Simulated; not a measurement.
# FCd2, r2SCAN: a self-consistent calculation at fixed positions

Program: an electronic-structure code (development build), plane waves with its own PAW datasets. The cell is a known structure type with other elements put in, then strained and with its atoms displaced. It was generated, and needn't be a real material.

## Input

Lengths are in Å, energies in eV and positions fractional. Keys for the starting density, mixing and convergence are left out.

```yaml
crystal:
  lattice:
    - [2.310544, 4.004785, -0.020467]
    - [-2.307407, 4.002973, -0.019139]
    - [-0.000922, -0.015881, 3.189521]
  atoms:
    - { symbol: F, position: [0.011245, 0.957794, 0.935654] }
    - { symbol: Cd, position: [0.295085, 0.422973, 0.480547] }
    - { symbol: Cd, position: [0.667461, 0.623335, 0.580251] }
kpoints:
  mp_grid: { grid: [5, 5, 6], shift: [0.0, 0.0, 0.5] }
magnetization:
  spin_polarized: false
scf:
  occupations: { method: fermi_dirac }
  lower_state_search: "off"
hamiltonian:
  pseudopotentials: { kind: paw }
  xc: r2scan
basis:
  ecutwfc: 500
```

## Result

- Free energy: -17344.6247 eV per cell, -5781.5416 eV per atom (its zero depends on the PAW datasets)
- Energy extrapolated to zero smearing: -17344.6144 eV per cell
- Valence electrons: 47
- k-points at the start of the run: 75
- Spin: not polarised

Electrons near each atom are the smooth valence density's integral over a sphere (radii in Å: F 0.96, Cd 1.40). The spheres may overlap, only waves up to 11 Å⁻¹ are summed, and the values aren't ionic charges.

| Atom | Electrons |
|---|---|
| F 1 | 6.64 |
| Cd 2 | 18.83 |
| Cd 3 | 18.82 |

Long-wave Fourier components of the smooth valence density, as its integral over the cell times exp(-iG·r), in electrons:

| h k l | d, Å | Re | Im |
|---|---|---|---|
| 1 1 0 | 4.004 | -0.93 | 1.39 |
| 1 0 0 | 4.002 | -5.92 | -1.86 |
| 0 1 0 | 3.999 | -19.1 | 5.25 |
| 0 0 1 | 3.189 | -20.9 | 7.24 |
| 1 1 -1 | 2.507 | 2.89 | -1.34 |
| 1 0 -1 | 2.501 | 19.0 | 2.39 |
| 0 1 -1 | 2.499 | 27.1 | 0.34 |
| 0 1 1 | 2.488 | 16.9 | -1.48 |
| 1 0 1 | 2.487 | 6.73 | 1.45 |
| 1 1 1 | 2.483 | 15.7 | 0.17 |
| 2 1 0 | 2.312 | 25.9 | 2.48 |
| 1 2 0 | 2.310 | 20.3 | -0.76 |
| 1 -1 0 | 2.309 | 22.4 | 3.31 |
| 2 2 0 | 2.002 | -12.9 | 2.43 |

This state isn't known to be the ground state.
